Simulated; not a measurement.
# K2Er2Te4, PBE: a self-consistent calculation at fixed positions

Program: an electronic-structure code (development build), plane waves with its own PAW datasets. The cell is strained, with displaced atoms. It was generated, and needn't be a real material.

## Input

Lengths are in Å, energies in eV and positions fractional. Keys for the starting density, mixing and convergence are left out.

```yaml
crystal:
  lattice:
    - [6.620283, 3.722573, -0.104854]
    - [-2.245933, 3.790421, -0.017437]
    - [2.126579, 1.157632, 8.528525]
  atoms:
    - { symbol: K, position: [0.994532, 0.474338, 0.505641] }
    - { symbol: K, position: [0.501901, 0.022514, 0.508408] }
    - { symbol: Er, position: [0.999522, 0.01369, 0.002673] }
    - { symbol: Er, position: [0.506417, 0.499169, 0.990958] }
    - { symbol: Te, position: [0.233991, 0.490677, 0.784232] }
    - { symbol: Te, position: [0.739186, 0.979242, 0.798376] }
    - { symbol: Te, position: [0.270736, 0.001529, 0.206552] }
    - { symbol: Te, position: [0.75729, 0.525438, 0.218347] }
kpoints:
  mp_grid: { grid: [3, 4, 2], shift: [0.5, 0.0, 0.0] }
magnetization:
  spin_polarized: false
scf:
  occupations: { method: fermi_dirac }
  lower_state_search: "off"
hamiltonian:
  pseudopotentials: { kind: paw }
  xc: pbe
basis:
  ecutwfc: 420
```

## Result

- Free energy: -55177.6346 eV per cell, -6897.2043 eV per atom (its zero depends on the PAW datasets)
- Energy extrapolated to zero smearing: -55177.0453 eV per cell
- Valence electrons: 126
- k-points at the start of the run: 14
- Spin: not polarised

Electrons near each atom are the smooth valence density's integral over a sphere (radii in Å: K 1.40, Er 1.40, Te 1.40). The spheres may overlap, only waves up to 11 Å⁻¹ are summed, and the values aren't ionic charges.

| Atom | Electrons |
|---|---|
| K 1 | 7.83 |
| K 2 | 7.83 |
| Er 3 | 19.90 |
| Er 4 | 19.91 |
| Te 5 | 14.18 |
| Te 6 | 14.22 |
| Te 7 | 14.16 |
| Te 8 | 14.17 |

Long-wave Fourier components of the smooth valence density, as its integral over the cell times exp(-iG·r), in electrons:

| h k l | d, Å | Re | Im |
|---|---|---|---|
| 0 0 1 | 8.561 | 39.5 | 1.35 |
| 1 0 0 | 7.334 | -0.75 | 1.37 |
| 1 0 1 | 6.459 | 0.28 | 0.76 |
| 1 0 -1 | 4.969 | -0.82 | 0.68 |
| 0 1 0 | 4.405 | 0.03 | -0.86 |
| 0 0 2 | 4.280 | 4.84 | 1.25 |
| 1 0 2 | 4.202 | -2.94 | -0.51 |
| 0 1 -1 | 3.930 | 0.80 | 2.36 |
| 0 1 1 | 3.904 | 2.76 | -0.43 |
| 1 -1 0 | 3.809 | 21.1 | 0.85 |
| 1 1 0 | 3.744 | 13.1 | -2.19 |
| 2 0 1 | 3.740 | 17.4 | -0.23 |
| 1 -1 1 | 3.679 | 1.54 | 1.65 |
| 2 0 0 | 3.667 | 0.80 | -0.80 |

This state isn't known to be the ground state.
